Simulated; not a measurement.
# Bi2Br6Cs2, PBE: a self-consistent calculation at fixed positions

Program: an electronic-structure code (development build), plane waves with its own PAW datasets. The cell is a known structure type with other elements put in, then strained and with its atoms displaced. It was generated, and needn't be a real material.

## Input

Lengths are in Å, energies in eV and positions fractional. Keys for the starting density, mixing and convergence are left out.

```yaml
crystal:
  lattice:
    - [3.548113, 6.120234, -0.004636]
    - [-3.517889, 6.102784, -0.004065]
    - [-0.000491, -0.004318, 6.053646]
  atoms:
    - { symbol: Bi, position: [0.005805, 0.98246, 0.985174] }
    - { symbol: Bi, position: [0.952489, 0.028777, 0.519079] }
    - { symbol: Br, position: [0.195449, 0.600623, 0.259968] }
    - { symbol: Br, position: [0.362451, 0.830425, 0.774672] }
    - { symbol: Br, position: [0.186203, 0.195002, 0.212038] }
    - { symbol: Br, position: [0.803772, 0.351935, 0.75968] }
    - { symbol: Br, position: [0.583186, 0.23253, 0.281703] }
    - { symbol: Br, position: [0.746383, 0.830008, 0.734566] }
    - { symbol: Cs, position: [0.645599, 0.644834, 0.251787] }
    - { symbol: Cs, position: [0.375663, 0.302444, 0.723579] }
kpoints:
  mp_grid: { grid: [3, 3, 3], shift: [0.5, 0.0, 0.0] }
magnetization:
  spin_polarized: false
scf:
  occupations: { method: fermi_dirac }
  lower_state_search: "off"
hamiltonian:
  pseudopotentials: { kind: paw }
  xc: pbe
basis:
  ecutwfc: 420
```

## Result

- Free energy: -52835.7354 eV per cell, -5283.5735 eV per atom (its zero depends on the PAW datasets)
- Energy extrapolated to zero smearing: -52835.7049 eV per cell
- Valence electrons: 90
- k-points at the start of the run: 14
- Spin: not polarised

Electrons near each atom are the smooth valence density's integral over a sphere (radii in Å: Bi 1.40, Br 1.40, Cs 1.40). The spheres may overlap, only waves up to 11 Å⁻¹ are summed, and the values aren't ionic charges.

| Atom | Electrons |
|---|---|
| Bi 1 | 12.99 |
| Bi 2 | 13.03 |
| Br 3 | 6.21 |
| Br 4 | 6.29 |
| Br 5 | 6.20 |
| Br 6 | 6.36 |
| Br 7 | 6.30 |
| Br 8 | 6.24 |
| Cs 9 | 6.74 |
| Cs 10 | 6.78 |

Long-wave Fourier components of the smooth valence density, as its integral over the cell times exp(-iG·r), in electrons:

| h k l | d, Å | Re | Im |
|---|---|---|---|
| 1 0 0 | 6.130 | 12.9 | 2.72 |
| 1 1 0 | 6.111 | 20.1 | 1.40 |
| 0 1 0 | 6.104 | 18.6 | -4.12 |
| 0 0 1 | 6.054 | -0.62 | 2.62 |
| 1 0 -1 | 4.309 | 6.24 | -5.62 |
| 1 0 1 | 4.306 | -2.52 | -4.04 |
| 1 1 -1 | 4.304 | -1.66 | -5.65 |
| 0 1 -1 | 4.300 | 2.33 | -3.59 |
| 1 1 1 | 4.298 | 1.60 | -2.58 |
| 0 1 1 | 4.297 | -0.54 | 10.5 |
| 2 1 0 | 3.537 | 20.8 | 2.70 |
| 1 -1 0 | 3.533 | 19.3 | 1.89 |
| 1 2 0 | 3.522 | 20.0 | -0.87 |
| 2 0 0 | 3.065 | 5.33 | 2.11 |

This state isn't known to be the ground state.
